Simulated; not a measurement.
# Zn3V, a composed functional: a self-consistent calculation at fixed positions

Program: an electronic-structure code (development build), plane waves with its own PAW datasets. The cell is a crystal's, with a point defect. It was generated, and needn't be a real material.

## Input

Lengths are in Å, energies in eV and positions fractional. Keys for the starting density, mixing and convergence are left out.

```yaml
crystal:
  lattice:
    - [3.83273, 0.010291, 0.054266]
    - [0.010291, 3.724241, 0.103708]
    - [0.054266, 0.103708, 3.700861]
  atoms:
    - { symbol: Zn, position: [0.989271, 0.954729, 0.882564] }
    - { symbol: Zn, position: [0.014078, 0.498204, 0.480217] }
    - { symbol: Zn, position: [0.491696, 0.037253, 0.543296] }
    - { symbol: V, position: [0.421086, 0.427438, 0.029678] }
kpoints:
  mp_grid: { grid: [3, 3, 3], shift: [0, 0, 0] }
magnetization:
  spin_polarized: false
scf:
  occupations: { method: methfessel_paxton, width: 0.0197 }
hamiltonian:
  pseudopotentials: { kind: paw }
  xc:
    exchange: pbe
    correlation: pbe
    exx: { coeff: 0.356, omega: 0.248 }
basis:
  ecutwfc: 420
```

## Result

The hybrid ran on the mesh above. Its free energy and density were then corrected to a 5×5×5 mesh, by adding the change that a PBE run showed between the two meshes.

- Free energy: -12865.1195 eV per cell, -3216.2799 eV per atom (its zero depends on the PAW datasets)
- Valence electrons: 49
- k-points at the start of the run: 14
- Spin: not polarised

Electrons near each atom are the smooth valence density's integral over a sphere (radii in Å: Zn 1.40, V 1.40). The spheres may overlap, only waves up to 11 Å⁻¹ are summed, and the values aren't ionic charges.

| Atom | Electrons |
|---|---|
| Zn 1 | 11.84 |
| Zn 2 | 11.84 |
| Zn 3 | 11.92 |
| V 4 | 12.34 |

Long-wave Fourier components of the smooth valence density, as the integral over the cell of the density times exp(-iG·r), in electrons:

| h k l | d, Å | Re | Im |
|---|---|---|---|
| 1 0 0 | 3.832 | 0.92 | -5.38 |
| 0 1 0 | 3.720 | 0.18 | -3.89 |
| 0 0 1 | 3.695 | -2.01 | 5.90 |
| 1 0 1 | 2.699 | -1.87 | 1.39 |
| 0 1 1 | 2.698 | -2.22 | 9.73 |
| 1 1 0 | 2.675 | -3.93 | 11.0 |
| 1 -1 0 | 2.663 | -0.23 | -2.84 |
| 1 0 -1 | 2.623 | 0.16 | -5.42 |
| 0 1 -1 | 2.551 | 1.11 | -8.86 |
| 1 1 1 | 2.231 | 21.0 | 7.83 |
| 1 -1 -1 | 2.181 | 22.4 | -2.10 |
| 1 -1 1 | 2.140 | 25.3 | 2.75 |
| 1 1 -1 | 2.107 | 21.8 | 2.19 |
| 2 0 0 | 1.916 | 21.2 | 4.90 |

This state isn't known to be the ground state.
